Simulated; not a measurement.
# In4Zn2Se8, r2SCAN: a self-consistent calculation at fixed positions

Program: an electronic-structure code (development build), plane waves with its own PAW datasets. The cell is a crystal's, with a point defect. It was generated, and needn't be a real material.

## Input

Lengths are in Å, energies in eV and positions fractional. Keys for the starting density, mixing and convergence are left out.

```yaml
crystal:
  lattice:
    - [4.002098, -0.008843, -0.015751]
    - [-2.008707, 3.499544, 0.013463]
    - [-0.100972, 0.04136, 25.698655]
  atoms:
    - { symbol: In, position: [0.342564, 0.667904, 0.094001] }
    - { symbol: In, position: [0.659905, 0.328498, 0.592106] }
    - { symbol: Zn, position: [0.981793, 0.987368, 0.403537] }
    - { symbol: Zn, position: [0.020289, 0.99417, 0.905745] }
    - { symbol: Se, position: [0.677737, 0.349481, 0.251622] }
    - { symbol: In, position: [0.335548, 0.69064, 0.74945] }
    - { symbol: Se, position: [0.651291, 0.308199, 0.435518] }
    - { symbol: Se, position: [0.333663, 0.681789, 0.937725] }
    - { symbol: Se, position: [0.014296, 0.002803, 0.061837] }
    - { symbol: In, position: [0.033285, 0.023634, 0.562785] }
    - { symbol: Se, position: [0.33229, 0.651352, 0.19277] }
    - { symbol: Se, position: [0.661189, 0.313468, 0.695574] }
    - { symbol: Se, position: [0.003201, 0.98398, 0.305325] }
    - { symbol: Se, position: [0.01063, 0.001698, 0.803587] }
kpoints:
  mp_grid: { grid: [5, 5, 1], shift: [0.5, 0.0, 0.0] }
magnetization:
  spin_polarized: false
scf:
  occupations: { method: gaussian, width: 0.0406 }
  lower_state_search: "off"
hamiltonian:
  pseudopotentials: { kind: paw }
  xc: r2scan
basis:
  ecutwfc: 500
```

## Result

- Free energy: -72925.2367 eV per cell, -5208.9455 eV per atom (its zero depends on the PAW datasets)
- Energy extrapolated to zero smearing: -72925.2342 eV per cell
- Valence electrons: 204
- k-points at the start of the run: 13
- Spin: not polarised

Electrons near each atom are the smooth valence density's integral over a sphere (radii in Å: In 1.40, Zn 1.40, Se 1.40). The spheres may overlap, only waves up to 11 Å⁻¹ are summed, and the values aren't ionic charges.

| Atom | Electrons |
|---|---|
| In 1 | 11.67 |
| In 2 | 11.97 |
| Zn 3 | 11.26 |
| Zn 4 | 11.23 |
| Se 5 | 14.74 |
| In 6 | 11.44 |
| Se 7 | 15.06 |
| Se 8 | 15.08 |
| Se 9 | 15.22 |
| In 10 | 11.83 |
| Se 11 | 14.98 |
| Se 12 | 15.12 |
| Se 13 | 14.90 |
| Se 14 | 15.09 |

Long-wave Fourier components of the smooth valence density, as the integral over the cell of the density times exp(-iG·r), in electrons:

| h k l | d, Å | Re | Im |
|---|---|---|---|
| 0 0 1 | 25.698 | 2.83 | -4.38 |
| 0 0 2 | 12.849 | -16.0 | 1.20 |
| 0 0 3 | 8.566 | 2.52 | -0.69 |
| 0 0 4 | 6.425 | 4.23 | 1.90 |
| 0 0 5 | 5.140 | -0.77 | -2.62 |
| 0 0 6 | 4.283 | -67.6 | 1.26 |
| 0 0 7 | 3.671 | -0.86 | 1.97 |
| 0 1 0 | 3.495 | 23.2 | -2.73 |
| 1 -1 0 | 3.480 | 17.8 | -7.32 |
| 1 0 0 | 3.466 | 18.0 | -1.44 |
| 0 1 1 | 3.465 | 5.33 | 44.4 |
| 0 1 -1 | 3.462 | -1.61 | 35.4 |
| 1 -1 -1 | 3.452 | 0.82 | 38.8 |
| 1 -1 1 | 3.444 | 6.74 | 33.1 |

This state isn't known to be the ground state.
